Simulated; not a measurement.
# Ni2Ta2O6, r2SCAN: a self-consistent calculation at fixed positions

Program: an electronic-structure code (development build), plane waves with its own PAW datasets. The cell is a known structure type with other elements put in, at an estimated volume. It was generated, and needn't be a real material.

## Input

Lengths are in Å, energies in eV and positions fractional. Keys for the starting density, mixing and convergence are left out.

```yaml
crystal:
  lattice:
    - [2.577473, 4.464308, 0.0]
    - [-2.577473, 4.464308, 0.0]
    - [0.0, -2.976205, 4.709706]
  atoms:
    - { symbol: Ni, position: [0.3506, 0.3506, 0.0518] }
    - { symbol: Ni, position: [0.6494, 0.6494, 0.9482] }
    - { symbol: Ta, position: [0.1445, 0.1445, 0.4335] }
    - { symbol: Ta, position: [0.8555, 0.8555, 0.5665] }
    - { symbol: O, position: [0.5606, 0.9482, 0.7365] }
    - { symbol: O, position: [0.2277, 0.5606, 0.7365] }
    - { symbol: O, position: [0.9482, 0.2277, 0.7365] }
    - { symbol: O, position: [0.4394, 0.0518, 0.2635] }
    - { symbol: O, position: [0.7723, 0.4394, 0.2635] }
    - { symbol: O, position: [0.0518, 0.7723, 0.2635] }
kpoints:
  mp_grid: { grid: [4, 4, 4], shift: [0.0, 0.0, 0.0] }
magnetization:
  spin_polarized: false
scf:
  occupations: { method: fermi_dirac, width: 0.0256 }
  lower_state_search: "off"
hamiltonian:
  pseudopotentials: { kind: paw }
  xc: r2scan
basis:
  ecutwfc: 500
```

## Result

- Free energy: -34994.7232 eV per cell, -3499.4723 eV per atom (its zero depends on the PAW datasets)
- Energy extrapolated to zero smearing: -34994.7072 eV per cell
- Valence electrons: 98
- k-points at the start of the run: 14
- Spin: not polarised

Electrons near each atom are the smooth valence density's integral over a sphere (radii in Å: Ni 1.38, Ta 1.40, O 0.95). The spheres may overlap, only waves up to 11 Å⁻¹ are summed, and the values aren't ionic charges.

| Atom | Electrons |
|---|---|
| Ni 1 | 17.55 |
| Ni 2 | 17.55 |
| Ta 3 | 12.03 |
| Ta 4 | 12.03 |
| O 5 | 5.83 |
| O 6 | 5.83 |
| O 7 | 5.83 |
| O 8 | 5.83 |
| O 9 | 5.83 |
| O 10 | 5.83 |

Long-wave Fourier components of the smooth valence density, as its integral over the cell times exp(-iG·r), in electrons:

| h k l | d, Å | Re | Im |
|---|---|---|---|
| 0 0 1 | 4.710 | 10.1 | 0.00 |
| 0 1 0 | 4.257 | -5.80 | 0.00 |
| 1 0 0 | 4.257 | -5.80 | 0.00 |
| 1 1 -1 | 4.257 | -5.80 | 0.00 |
| 0 1 -1 | 3.774 | -16.0 | 0.00 |
| 1 0 -1 | 3.774 | -16.0 | 0.00 |
| 1 1 0 | 3.774 | -16.0 | 0.00 |
| 0 1 1 | 2.770 | -29.5 | 0.00 |
| 1 0 1 | 2.770 | -29.5 | 0.00 |
| 1 1 -2 | 2.770 | -29.5 | 0.00 |
| 1 2 -1 | 2.578 | 24.3 | 0.00 |
| 1 -1 0 | 2.578 | 24.3 | 0.00 |
| 2 1 -1 | 2.578 | 24.3 | 0.00 |
| 0 1 -2 | 2.388 | -2.07 | 0.00 |

This state isn't known to be the ground state.
